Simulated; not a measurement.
# Au3In3La3, r2SCAN: a self-consistent calculation at fixed positions

Program: an electronic-structure code (development build), plane waves with its own PAW datasets. The cell is strained, with displaced atoms. It was generated, and needn't be a real material.

## Input

Lengths are in Å, energies in eV and positions fractional. Keys for the starting density, mixing and convergence are left out.

```yaml
crystal:
  lattice:
    - [7.647493, -0.004852, -0.061222]
    - [-3.827949, 6.720071, -0.05254]
    - [-0.034188, -0.053617, 4.210571]
  atoms:
    - { symbol: Au, position: [0.007339, 0.010024, 0.49735] }
    - { symbol: In, position: [0.245262, 0.99555, 0.012532] }
    - { symbol: In, position: [0.742322, 0.745674, 0.005318] }
    - { symbol: In, position: [0.994578, 0.241542, 0.001113] }
    - { symbol: Au, position: [0.325037, 0.668979, 0.999771] }
    - { symbol: Au, position: [0.671386, 0.333069, 0.990859] }
    - { symbol: La, position: [0.589287, 0.007208, 0.501634] }
    - { symbol: La, position: [0.415849, 0.412695, 0.492074] }
    - { symbol: La, position: [0.002469, 0.589615, 0.491358] }
kpoints:
  mp_grid: { grid: [3, 3, 4], shift: [0.0, 0.0, 0.5] }
magnetization:
  spin_polarized: false
scf:
  occupations: { method: gaussian, width: 0.1775 }
  lower_state_search: "off"
hamiltonian:
  pseudopotentials: { kind: paw }
  xc: r2scan
basis:
  ecutwfc: 500
```

## Result

- Free energy: -75127.5852 eV per cell, -8347.5095 eV per atom (its zero depends on the PAW datasets)
- Energy extrapolated to zero smearing: -75127.5619 eV per cell
- Valence electrons: 129
- k-points at the start of the run: 18
- Spin: not polarised

Electrons near each atom are the smooth valence density's integral over a sphere (radii in Å: Au 1.40, In 1.40, La 1.40). The spheres may overlap, only waves up to 11 Å⁻¹ are summed, and the values aren't ionic charges.

| Atom | Electrons |
|---|---|
| Au 1 | 18.01 |
| In 2 | 11.59 |
| In 3 | 11.55 |
| In 4 | 11.59 |
| Au 5 | 18.00 |
| Au 6 | 18.01 |
| La 7 | 8.22 |
| La 8 | 8.22 |
| La 9 | 8.23 |

Long-wave Fourier components of the smooth valence density, as its integral over the cell times exp(-iG·r), in electrons:

| h k l | d, Å | Re | Im |
|---|---|---|---|
| 0 1 0 | 6.716 | 5.88 | -0.92 |
| 1 -1 0 | 6.650 | 3.98 | -0.21 |
| 1 0 0 | 6.641 | 6.29 | -0.48 |
| 0 0 1 | 4.209 | 24.9 | -1.11 |
| 1 -2 0 | 3.866 | 25.4 | -5.12 |
| 1 1 0 | 3.861 | 27.6 | -9.00 |
| 2 -1 0 | 3.823 | 24.9 | 7.77 |
| 0 1 -1 | 3.608 | -15.2 | 2.16 |
| 1 0 -1 | 3.599 | -12.5 | 1.48 |
| 1 -1 -1 | 3.559 | -15.3 | 0.97 |
| 1 -1 1 | 3.554 | -15.6 | -1.00 |
| 0 1 1 | 3.527 | -13.2 | 0.57 |
| 1 0 1 | 3.513 | -14.9 | -0.07 |
| 0 2 0 | 3.358 | 0.10 | -2.83 |

This state isn't known to be the ground state.
